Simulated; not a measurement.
# Eu2B2Te4, PBE: a self-consistent calculation at fixed positions

Program: an electronic-structure code (development build), plane waves with its own PAW datasets. The cell is a known structure type with other elements put in, at an estimated volume. It was generated, and needn't be a real material.

## Input

Lengths are in Å, energies in eV and positions fractional. Keys for the starting density, mixing and convergence are left out.

```yaml
crystal:
  lattice:
    - [2.09973356, 1.21228255, 7.62412359]
    - [-2.09973455, 3.63684865, 0.0]
    - [6.29920267, -1.21228255, -7.62412359]
  atoms:
    - { symbol: Eu, position: [0.0, 0.0, 0.0] }
    - { symbol: Eu, position: [0.5, 0.0, 0.5] }
    - { symbol: B, position: [0.0, 0.5, 0.5] }
    - { symbol: B, position: [0.5, 0.5, 0.0] }
    - { symbol: Te, position: [0.02792, 0.73604, 0.23604] }
    - { symbol: Te, position: [0.52792, 0.73604, 0.73604] }
    - { symbol: Te, position: [0.47208, 0.26396, 0.26396] }
    - { symbol: Te, position: [0.97208, 0.26396, 0.76396] }
kpoints:
  mp_grid: { grid: [3, 5, 3], shift: [0.5, 0.0, 0.5] }
magnetization:
  spin_polarized: true
scf:
  occupations: { method: fermi_dirac }
hamiltonian:
  pseudopotentials: { kind: paw }
  xc: pbe
basis:
  ecutwfc: 420
```

## Result

- Free energy: -45760.2841 eV per cell, -5720.0355 eV per atom (its zero depends on the PAW datasets)
- Energy extrapolated to zero smearing: -45760.1686 eV per cell
- Valence electrons: 104
- k-points at the start of the run: 23
- Spin: collinear
- Total spin moment of the cell: about 12.4 μB

Electrons near each atom are the smooth valence density's integral over a sphere (radii in Å: Eu 1.40, B 1.15, Te 1.40). The spheres may overlap, only waves up to 11 Å⁻¹ are summed, and the values aren't ionic charges. The spin moments are the program's own, from other spheres that don't overlap.

| Atom | Electrons | Spin moment, μB |
|---|---|---|
| Eu 1 | 15.00 | 6.41 |
| Eu 2 | 15.00 | 6.41 |
| B 3 | 1.83 | -0.04 |
| B 4 | 1.83 | -0.04 |
| Te 5 | 14.21 | -0.11 |
| Te 6 | 14.21 | -0.11 |
| Te 7 | 14.21 | -0.11 |
| Te 8 | 14.21 | -0.11 |

Long-wave Fourier components of the smooth valence density, as its integral over the cell times exp(-iG·r), in electrons:

| h k l | d, Å | Re | Im |
|---|---|---|---|
| 1 0 -1 | 7.624 | 40.4 | 0.00 |
| 2 0 -2 | 3.812 | -12.5 | 0.00 |
| 0 1 0 | 3.592 | 15.4 | 0.00 |
| 0 1 -2 | 3.592 | 15.4 | 0.00 |
| 1 0 1 | 3.592 | 15.4 | 0.00 |
| 1 1 -1 | 3.466 | -17.0 | 0.00 |
| 1 -1 1 | 3.466 | -17.0 | 0.00 |
| 0 0 2 | 3.466 | -17.0 | 0.00 |
| 1 1 -3 | 3.069 | 57.9 | 0.00 |
| 1 -1 -1 | 3.069 | 57.9 | 0.00 |
| 2 0 0 | 3.069 | 57.9 | 0.00 |
| 2 1 -2 | 2.847 | 1.08 | 0.00 |
| 2 -1 0 | 2.847 | 1.08 | 0.00 |
| 1 0 -3 | 2.847 | 1.08 | 0.00 |

This state isn't known to be the ground state.
